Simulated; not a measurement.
# F6ScCs2Sr, r2SCAN: a self-consistent calculation at fixed positions

Program: an electronic-structure code (development build), plane waves with its own PAW datasets. The cell is a known structure type with other elements put in, at an estimated volume. It was generated, and needn't be a real material.

## Input

Lengths are in Å, energies in eV and positions fractional. Keys for the starting density, mixing and convergence are left out.

```yaml
crystal:
  lattice:
    - [0.0, 4.587662, 4.587662]
    - [4.587662, 0.0, 4.587662]
    - [4.587662, 4.587662, 0.0]
  atoms:
    - { symbol: F, position: [0.75, 0.25, 0.25] }
    - { symbol: F, position: [0.25, 0.75, 0.25] }
    - { symbol: F, position: [0.25, 0.75, 0.75] }
    - { symbol: F, position: [0.75, 0.25, 0.75] }
    - { symbol: F, position: [0.25, 0.25, 0.75] }
    - { symbol: F, position: [0.75, 0.75, 0.25] }
    - { symbol: Sc, position: [0.0, 0.0, 0.0] }
    - { symbol: Cs, position: [0.25, 0.25, 0.25] }
    - { symbol: Cs, position: [0.75, 0.75, 0.75] }
    - { symbol: Sr, position: [0.5, 0.5, 0.5] }
kpoints:
  mp_grid: { grid: [4, 4, 4], shift: [0.0, 0.0, 0.0] }
magnetization:
  spin_polarized: false
scf:
  occupations: { method: tetrahedron }
  lower_state_search: "off"
hamiltonian:
  pseudopotentials: { kind: paw }
  xc: r2scan
basis:
  ecutwfc: 500
```

## Result

- Free energy: -21942.7899 eV per cell, -2194.2790 eV per atom (its zero depends on the PAW datasets)
- Valence electrons: 81
- k-points at the start of the run: 8
- Spin: not polarised

Electrons near each atom are the smooth valence density's integral over a sphere (radii in Å: F 0.96, Sc 1.40, Cs 1.40, Sr 1.40). The spheres may overlap, only waves up to 11 Å⁻¹ are summed, and the values aren't ionic charges.

| Atom | Electrons |
|---|---|
| F 1 | 6.74 |
| F 2 | 6.74 |
| F 3 | 6.74 |
| F 4 | 6.74 |
| F 5 | 6.74 |
| F 6 | 6.74 |
| Sc 7 | 9.45 |
| Cs 8 | 6.69 |
| Cs 9 | 6.69 |
| Sr 10 | 8.27 |

Long-wave Fourier components of the smooth valence density, as its integral over the cell times exp(-iG·r), in electrons:

| h k l | d, Å | Re | Im |
|---|---|---|---|
| 0 0 1 | 5.297 | 1.35 | 0.00 |
| 0 1 0 | 5.297 | 1.35 | 0.00 |
| 1 0 0 | 5.297 | 1.35 | 0.00 |
| 1 1 1 | 5.297 | 1.35 | 0.00 |
| 0 1 1 | 4.588 | 17.2 | 0.00 |
| 1 0 1 | 4.588 | 17.2 | 0.00 |
| 1 1 0 | 4.588 | 17.2 | 0.00 |
| 0 1 -1 | 3.244 | 7.22 | 0.00 |
| 1 0 -1 | 3.244 | 7.22 | 0.00 |
| 1 1 2 | 3.244 | 7.22 | 0.00 |
| 1 2 1 | 3.244 | 7.22 | 0.00 |
| 1 -1 0 | 3.244 | 7.22 | 0.00 |
| 2 1 1 | 3.244 | 7.22 | 0.00 |
| 0 1 2 | 2.767 | 1.69 | 0.00 |

This state isn't known to be the ground state.
